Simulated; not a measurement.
# V2O2, PBE +U: a self-consistent calculation at fixed positions

Program: an electronic-structure code (development build), plane waves with its own PAW datasets. The cell is a known structure type with other elements put in, at an estimated volume. It was generated, and needn't be a real material.

## Input

Lengths are in Å, energies in eV and positions fractional. Keys for the starting density, mixing and convergence are left out.

```yaml
crystal:
  lattice:
    - [4.40163013, 2.20081506, 2.20081506]
    - [2.20081506, 4.40163013, 2.20081506]
    - [2.20081506, 2.20081506, 4.40163013]
  atoms:
    - { symbol: V, position: [0.0, 0.0, 0.0], spin: 3.0 }
    - { symbol: V, position: [0.5, 0.5, 0.5], spin: -3.0 }
    - { symbol: O, position: [0.25, 0.25, 0.25] }
    - { symbol: O, position: [0.75, 0.75, 0.75] }
kpoints:
  mp_grid: { grid: [7, 7, 7], shift: [0.0, 0.0, 0.0] }
magnetization:
  spin_polarized: true
scf:
  occupations: { method: fermi_dirac }
hamiltonian:
  pseudopotentials: { kind: paw }
  xc: pbe
  hubbard:
    projectors: all-electron-ortho-atomic
    sites: [{ species: V, l: d, u_eff: 1.97 }]
basis:
  ecutwfc: 420
```

## Result

- Free energy: -6959.2931 eV per cell, -1739.8233 eV per atom (its zero depends on the PAW datasets)
- Energy extrapolated to zero smearing: -6959.2931 eV per cell
- Valence electrons: 38
- k-points at the start of the run: 44
- Spin: collinear
- Total spin moment of the cell: about 0.0 μB

Electrons near each atom are the smooth valence density's integral over a sphere (radii in Å: V 1.40, O 0.95). The spheres may overlap, only waves up to 11 Å⁻¹ are summed, and the values aren't ionic charges. The spin moments are the program's own, from other spheres that don't overlap.

| Atom | Electrons | Spin moment, μB |
|---|---|---|
| V 1 | 12.21 | 2.24 |
| V 2 | 12.21 | -2.24 |
| O 3 | 5.72 | 0.00 |
| O 4 | 5.72 | 0.00 |

Long-wave Fourier components of the smooth valence density, as its integral over the cell times exp(-iG·r), in electrons:

| h k l | d, Å | Re | Im |
|---|---|---|---|
| 0 1 1 | 2.541 | 6.88 | 0.00 |
| 1 0 1 | 2.541 | 6.88 | 0.00 |
| 1 1 0 | 2.541 | 6.88 | 0.00 |
| 2 2 2 | 2.541 | 6.90 | 0.00 |
| 1 1 2 | 2.201 | 19.7 | 0.00 |
| 1 2 1 | 2.201 | 19.7 | 0.00 |
| 2 1 1 | 2.201 | 19.7 | 0.00 |
| 0 1 -1 | 1.556 | 12.0 | 0.00 |
| 1 0 -1 | 1.556 | 12.0 | 0.00 |
| 1 -1 0 | 1.556 | 12.0 | 0.00 |
| 2 3 3 | 1.556 | 12.1 | 0.00 |
| 3 2 3 | 1.556 | 12.1 | 0.00 |
| 3 3 2 | 1.556 | 12.1 | 0.00 |
| 0 0 2 | 1.327 | 3.23 | 0.00 |

This state isn't known to be the ground state.
